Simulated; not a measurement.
# Mn4F4, PBE: a self-consistent calculation at fixed positions

Program: an electronic-structure code (development build), plane waves with its own PAW datasets. The cell is a known structure type with other elements put in, then strained and with its atoms displaced. It was generated, and needn't be a real material.

## Input

Lengths are in Å, energies in eV and positions fractional. Keys for the starting density, mixing and convergence are left out.

```yaml
crystal:
  lattice:
    - [5.307987, 0.070097, 0.036117]
    - [0.063245, 4.867216, 0.000481]
    - [0.020208, 0.000298, 2.959061]
  atoms:
    - { symbol: Mn, position: [0.189678, 0.00907, 0.252866] }
    - { symbol: Mn, position: [0.809342, 0.987532, 0.739277] }
    - { symbol: Mn, position: [0.695587, 0.483305, 0.743162] }
    - { symbol: Mn, position: [0.313293, 0.502259, 0.252452] }
    - { symbol: F, position: [0.578353, 0.18446, 0.252591] }
    - { symbol: F, position: [0.422981, 0.800356, 0.745794] }
    - { symbol: F, position: [0.085609, 0.303762, 0.757291] }
    - { symbol: F, position: [0.910096, 0.698576, 0.261962] }
kpoints:
  mp_grid: { grid: [4, 4, 6], shift: [0.0, 0.0, 0.5] }
magnetization:
  spin_polarized: false
scf:
  occupations: { method: fermi_dirac }
  lower_state_search: "off"
hamiltonian:
  pseudopotentials: { kind: paw }
  xc: pbe
basis:
  ecutwfc: 420
```

## Result

- Free energy: -18816.4617 eV per cell, -2352.0577 eV per atom (its zero depends on the PAW datasets)
- Energy extrapolated to zero smearing: -18816.1663 eV per cell
- Valence electrons: 88
- k-points at the start of the run: 48
- Spin: not polarised

Electrons near each atom are the smooth valence density's integral over a sphere (radii in Å: Mn 1.40, F 0.96). The spheres may overlap, only waves up to 11 Å⁻¹ are summed, and the values aren't ionic charges.

| Atom | Electrons |
|---|---|
| Mn 1 | 14.78 |
| Mn 2 | 14.85 |
| Mn 3 | 14.79 |
| Mn 4 | 14.78 |
| F 5 | 6.76 |
| F 6 | 6.75 |
| F 7 | 6.76 |
| F 8 | 6.76 |

Long-wave Fourier components of the smooth valence density, as its integral over the cell times exp(-iG·r), in electrons:

| h k l | d, Å | Re | Im |
|---|---|---|---|
| 1 0 0 | 5.306 | -0.25 | 0.49 |
| 0 1 0 | 4.866 | 0.41 | -0.66 |
| 1 1 0 | 3.634 | 9.30 | 0.27 |
| 1 -1 0 | 3.540 | 10.8 | -0.09 |
| 0 0 1 | 2.959 | -1.88 | -0.02 |
| 2 0 0 | 2.653 | -18.0 | 0.78 |
| 1 0 1 | 2.599 | -25.7 | -0.49 |
| 1 0 -1 | 2.569 | 25.4 | -1.47 |
| 0 1 -1 | 2.528 | -0.24 | -0.12 |
| 0 1 1 | 2.528 | -0.34 | -1.05 |
| 0 2 0 | 2.433 | 21.4 | 1.45 |
| 2 1 0 | 2.356 | -15.6 | -0.73 |
| 1 1 1 | 2.305 | 13.5 | -0.03 |
| 2 -1 0 | 2.304 | 16.6 | -1.58 |

This state isn't known to be the ground state.
